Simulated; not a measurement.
# Cu2Sc2O4, r2SCAN: a self-consistent calculation at fixed positions

Program: an electronic-structure code (development build), plane waves with its own PAW datasets. The cell matches entry 4000162 of the Crystallography Open Database, at 1.038 times its volume per atom.

## Input

Lengths are in Å, energies in eV and positions fractional. Keys for the starting density, mixing and convergence are left out.

```yaml
crystal:
  lattice:
    - [3.25849966, 0.0, 0.0]
    - [-1.62924983, 2.82194049, 0.0]
    - [0.0, 0.0, 11.54781821]
  atoms:
    - { symbol: Cu, position: [0.3333, 0.6667, 0.25] }
    - { symbol: Cu, position: [0.6666, 0.3333, 0.75] }
    - { symbol: Sc, position: [0.0, 0.0, 0.0] }
    - { symbol: Sc, position: [0.0, 0.0, 0.5] }
    - { symbol: O, position: [0.3333, 0.6667, 0.08953] }
    - { symbol: O, position: [0.6666, 0.3333, 0.58953] }
    - { symbol: O, position: [0.3333, 0.6667, 0.41047] }
    - { symbol: O, position: [0.6667, 0.3334, 0.91047] }
kpoints:
  mp_grid: { grid: [6, 6, 2], shift: [0.0, 0.0, 0.5] }
magnetization:
  spin_polarized: false
scf:
  occupations: { method: fermi_dirac }
  lower_state_search: "off"
hamiltonian:
  pseudopotentials: { kind: paw }
  xc: r2scan
basis:
  ecutwfc: 500
```

## Result

- Free energy: -19828.2678 eV per cell, -2478.5335 eV per atom (its zero depends on the PAW datasets)
- Energy extrapolated to zero smearing: -19828.2678 eV per cell
- Valence electrons: 84
- k-points at the start of the run: 36
- Spin: not polarised

Electrons near each atom are the smooth valence density's integral over a sphere (radii in Å: Cu 1.40, Sc 1.40, O 0.95). The spheres may overlap, only waves up to 11 Å⁻¹ are summed, and the values aren't ionic charges.

| Atom | Electrons |
|---|---|
| Cu 1 | 18.90 |
| Cu 2 | 18.90 |
| Sc 3 | 9.81 |
| Sc 4 | 9.81 |
| O 5 | 5.78 |
| O 6 | 5.78 |
| O 7 | 5.78 |
| O 8 | 5.78 |

Long-wave Fourier components of the smooth valence density, as its integral over the cell times exp(-iG·r), in electrons:

| h k l | d, Å | Re | Im |
|---|---|---|---|
| 0 0 2 | 5.774 | -7.14 | 0.00 |
| 0 0 4 | 2.887 | 29.8 | 0.00 |
| 1 0 0 | 2.822 | -11.0 | -0.01 |
| 1 -1 0 | 2.822 | -11.0 | -0.01 |
| 0 1 0 | 2.822 | -11.0 | 0.00 |
| 1 0 1 | 2.741 | -32.0 | -0.01 |
| 1 0 -1 | 2.741 | 32.0 | 0.01 |
| 1 -1 1 | 2.741 | 32.0 | 0.01 |
| 1 -1 -1 | 2.741 | -32.0 | -0.01 |
| 0 1 1 | 2.741 | 32.0 | 0.00 |
| 0 1 -1 | 2.741 | -32.0 | 0.00 |
| 1 0 2 | 2.535 | 20.7 | 0.01 |
| 1 0 -2 | 2.535 | 20.7 | 0.00 |
| 1 -1 2 | 2.535 | 20.7 | 0.00 |

This state isn't known to be the ground state.
